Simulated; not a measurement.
# Ir2Si2Nd, PBE: a self-consistent calculation at fixed positions

Program: an electronic-structure code (development build), plane waves with its own PAW datasets. The cell is a known structure type with other elements put in, at an estimated volume. It was generated, and needn't be a real material.

## Input

Lengths are in Å, energies in eV and positions fractional. Keys for the starting density, mixing and convergence are left out.

```yaml
crystal:
  lattice:
    - [0.0, 4.07981525, 0.0]
    - [4.07981525, 0.0, 0.0]
    - [2.03990812, 2.03990812, -4.8609599]
  atoms:
    - { symbol: Ir, position: [0.75, 0.25, 0.5], spin: 1.0 }
    - { symbol: Ir, position: [0.25, 0.75, 0.5], spin: 1.0 }
    - { symbol: Si, position: [0.41, 0.41, 0.18] }
    - { symbol: Si, position: [0.59, 0.59, 0.82] }
    - { symbol: Nd, position: [0.0, 0.0, 0.0], spin: 3.0 }
kpoints:
  mp_grid: { grid: [5, 5, 4], shift: [0.0, 0.0, 0.0] }
magnetization:
  spin_polarized: true
scf:
  occupations: { method: tetrahedron }
hamiltonian:
  pseudopotentials: { kind: paw }
  xc: pbe
basis:
  ecutwfc: 420
```

## Result

- Free energy: -32473.8315 eV per cell, -6494.7663 eV per atom (its zero depends on the PAW datasets)
- Valence electrons: 56
- k-points at the start of the run: 33
- Spin: collinear
- Total spin moment of the cell: about 3.0 μB

Electrons near each atom are the smooth valence density's integral over a sphere (radii in Å: Ir 1.40, Si 1.40, Nd 1.40). The spheres may overlap, only waves up to 11 Å⁻¹ are summed, and the values aren't ionic charges. The spin moments are the program's own, from other spheres that don't overlap.

| Atom | Electrons | Spin moment, μB |
|---|---|---|
| Ir 1 | 16.05 | -0.04 |
| Ir 2 | 16.05 | -0.04 |
| Si 3 | 4.36 | 0.00 |
| Si 4 | 4.36 | 0.00 |
| Nd 5 | 11.67 | 3.00 |

Long-wave Fourier components of the smooth valence density, as its integral over the cell times exp(-iG·r), in electrons:

| h k l | d, Å | Re | Im |
|---|---|---|---|
| 0 0 1 | 4.861 | -15.1 | 0.00 |
| 0 1 0 | 3.762 | 5.29 | 0.00 |
| 0 1 1 | 3.762 | 5.29 | 0.00 |
| 1 0 0 | 3.762 | 5.29 | 0.00 |
| 1 0 1 | 3.762 | 5.29 | 0.00 |
| 1 1 1 | 2.885 | -10.9 | 0.00 |
| 1 -1 0 | 2.885 | -10.9 | 0.00 |
| 0 1 2 | 2.538 | 5.07 | 0.00 |
| 0 1 -1 | 2.538 | 5.07 | 0.00 |
| 1 0 2 | 2.538 | 5.07 | 0.00 |
| 1 0 -1 | 2.538 | 5.07 | 0.00 |
| 1 1 0 | 2.481 | 21.4 | 0.00 |
| 1 1 2 | 2.481 | 21.4 | 0.00 |
| 1 -1 1 | 2.481 | 21.4 | 0.00 |

This state isn't known to be the ground state. An open f shell has many self-consistent states, and a run often ends in a higher one.
